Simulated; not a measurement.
# Te4Sc4, r2SCAN: a self-consistent calculation at fixed positions

Program: an electronic-structure code (development build), plane waves with its own PAW datasets. The cell is strained, with displaced atoms. It was generated, and needn't be a real material.

## Input

Lengths are in Å, energies in eV and positions fractional. Keys for the starting density, mixing and convergence are left out.

```yaml
crystal:
  lattice:
    - [4.253285, 0.001756, 0.007042]
    - [-2.125121, 3.665218, -0.00305]
    - [0.023381, 0.001808, 14.099045]
  atoms:
    - { symbol: Te, position: [0.337895, 0.677554, 0.249524] }
    - { symbol: Te, position: [0.686238, 0.346085, 0.745127] }
    - { symbol: Te, position: [0.999734, 0.011193, 0.999205] }
    - { symbol: Te, position: [0.019953, 0.99573, 0.499904] }
    - { symbol: Sc, position: [0.324324, 0.656673, 0.613236] }
    - { symbol: Sc, position: [0.674387, 0.33526, 0.113155] }
    - { symbol: Sc, position: [0.34185, 0.667573, 0.882108] }
    - { symbol: Sc, position: [0.675723, 0.345573, 0.378792] }
kpoints:
  mp_grid: { grid: [5, 5, 2], shift: [0.0, 0.0, 0.5] }
magnetization:
  spin_polarized: false
scf:
  occupations: { method: fermi_dirac }
  lower_state_search: "off"
hamiltonian:
  pseudopotentials: { kind: paw }
  xc: r2scan
basis:
  ecutwfc: 500
```

## Result

- Free energy: -36552.0555 eV per cell, -4569.0069 eV per atom (its zero depends on the PAW datasets)
- Energy extrapolated to zero smearing: -36551.9709 eV per cell
- Valence electrons: 108
- k-points at the start of the run: 25
- Spin: not polarised

Electrons near each atom are the smooth valence density's integral over a sphere (radii in Å: Te 1.40, Sc 1.40). The spheres may overlap, only waves up to 11 Å⁻¹ are summed, and the values aren't ionic charges.

| Atom | Electrons |
|---|---|
| Te 1 | 14.21 |
| Te 2 | 14.21 |
| Te 3 | 14.31 |
| Te 4 | 14.31 |
| Sc 5 | 9.42 |
| Sc 6 | 9.40 |
| Sc 7 | 9.38 |
| Sc 8 | 9.39 |

Long-wave Fourier components of the smooth valence density, as the integral over the cell of the density times exp(-iG·r), in electrons:

| h k l | d, Å | Re | Im |
|---|---|---|---|
| 0 0 1 | 14.099 | -0.28 | -0.10 |
| 0 0 2 | 7.050 | 4.14 | -0.64 |
| 0 0 3 | 4.700 | 1.47 | 0.54 |
| 1 0 0 | 3.680 | -2.00 | -0.22 |
| 1 -1 0 | 3.678 | -4.27 | -0.61 |
| 0 1 0 | 3.666 | -4.59 | 0.47 |
| 1 0 1 | 3.564 | -2.77 | 2.81 |
| 1 -1 1 | 3.561 | 1.75 | 3.02 |
| 1 0 -1 | 3.558 | 1.96 | 0.54 |
| 1 -1 -1 | 3.556 | -1.48 | 2.29 |
| 0 1 1 | 3.548 | 3.12 | -2.22 |
| 0 1 -1 | 3.548 | -1.73 | 0.06 |
| 0 0 4 | 3.525 | 15.3 | -0.55 |
| 1 0 2 | 3.267 | 28.1 | -2.43 |

This state isn't known to be the ground state.
